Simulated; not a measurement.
# TbIrF6Ba2, a composed functional: a self-consistent calculation at fixed positions

Program: an electronic-structure code (development build), plane waves with its own PAW datasets. The cell is a known structure type with other elements put in, at an estimated volume. It was generated, and needn't be a real material.

## Input

Lengths are in Å, energies in eV and positions fractional. Keys for the starting density, mixing and convergence are left out.

```yaml
crystal:
  lattice:
    - [0.0, 4.353052, 4.353052]
    - [4.353052, 0.0, 4.353052]
    - [4.353052, 4.353052, 0.0]
  atoms:
    - { symbol: Tb, position: [0.5, 0.5, 0.5] }
    - { symbol: Ir, position: [0.0, 0.0, 0.0] }
    - { symbol: F, position: [0.765, 0.235, 0.235] }
    - { symbol: F, position: [0.235, 0.765, 0.235] }
    - { symbol: F, position: [0.235, 0.765, 0.765] }
    - { symbol: F, position: [0.765, 0.235, 0.765] }
    - { symbol: F, position: [0.235, 0.235, 0.765] }
    - { symbol: F, position: [0.765, 0.765, 0.235] }
    - { symbol: Ba, position: [0.25, 0.25, 0.25] }
    - { symbol: Ba, position: [0.75, 0.75, 0.75] }
kpoints:
  mp_grid: { grid: [4, 4, 4], shift: [0.0, 0.0, 0.0] }
magnetization:
  spin_polarized: false
scf:
  occupations: { method: fermi_dirac, width: 0.0282 }
  lower_state_search: "off"
hamiltonian:
  pseudopotentials: { kind: paw }
  xc: { exchange: { rpw86: 0.12, rpbe: 0.88 }, correlation: lyp }
basis:
  ecutwfc: 420
```

## Result

- Free energy: -38685.2031 eV per cell, -3868.5203 eV per atom (its zero depends on the PAW datasets)
- Energy extrapolated to zero smearing: -38685.1510 eV per cell
- Valence electrons: 98
- k-points at the start of the run: 8
- Spin: not polarised

Electrons near each atom are the smooth valence density's integral over a sphere (radii in Å: Tb 1.40, Ir 1.40, F 0.96, Ba 1.40). The spheres may overlap, only waves up to 11 Å⁻¹ are summed, and the values aren't ionic charges.

| Atom | Electrons |
|---|---|
| Tb 1 | 17.13 |
| Ir 2 | 16.35 |
| F 3 | 6.75 |
| F 4 | 6.75 |
| F 5 | 6.75 |
| F 6 | 6.75 |
| F 7 | 6.75 |
| F 8 | 6.75 |
| Ba 9 | 7.39 |
| Ba 10 | 7.39 |

Long-wave Fourier components of the smooth valence density, as its integral over the cell times exp(-iG·r), in electrons:

| h k l | d, Å | Re | Im |
|---|---|---|---|
| 0 0 1 | 5.027 | 1.99 | 0.00 |
| 0 1 0 | 5.027 | 1.99 | 0.00 |
| 1 0 0 | 5.027 | 1.99 | 0.00 |
| 1 1 1 | 5.027 | 1.99 | 0.00 |
| 0 1 1 | 4.353 | 29.0 | 0.00 |
| 1 0 1 | 4.353 | 29.0 | 0.00 |
| 1 1 0 | 4.353 | 29.0 | 0.00 |
| 1 2 1 | 3.078 | 18.7 | 0.00 |
| 2 1 1 | 3.078 | 18.7 | 0.00 |
| 0 1 -1 | 3.078 | 18.7 | 0.00 |
| 1 0 -1 | 3.078 | 18.7 | 0.00 |
| 1 1 2 | 3.078 | 18.7 | 0.00 |
| 1 -1 0 | 3.078 | 18.7 | 0.00 |
| 0 1 2 | 2.625 | -2.81 | 0.00 |

A later search on this cell and these settings reached a state 21 meV per atom lower, so the state above isn't the ground state.
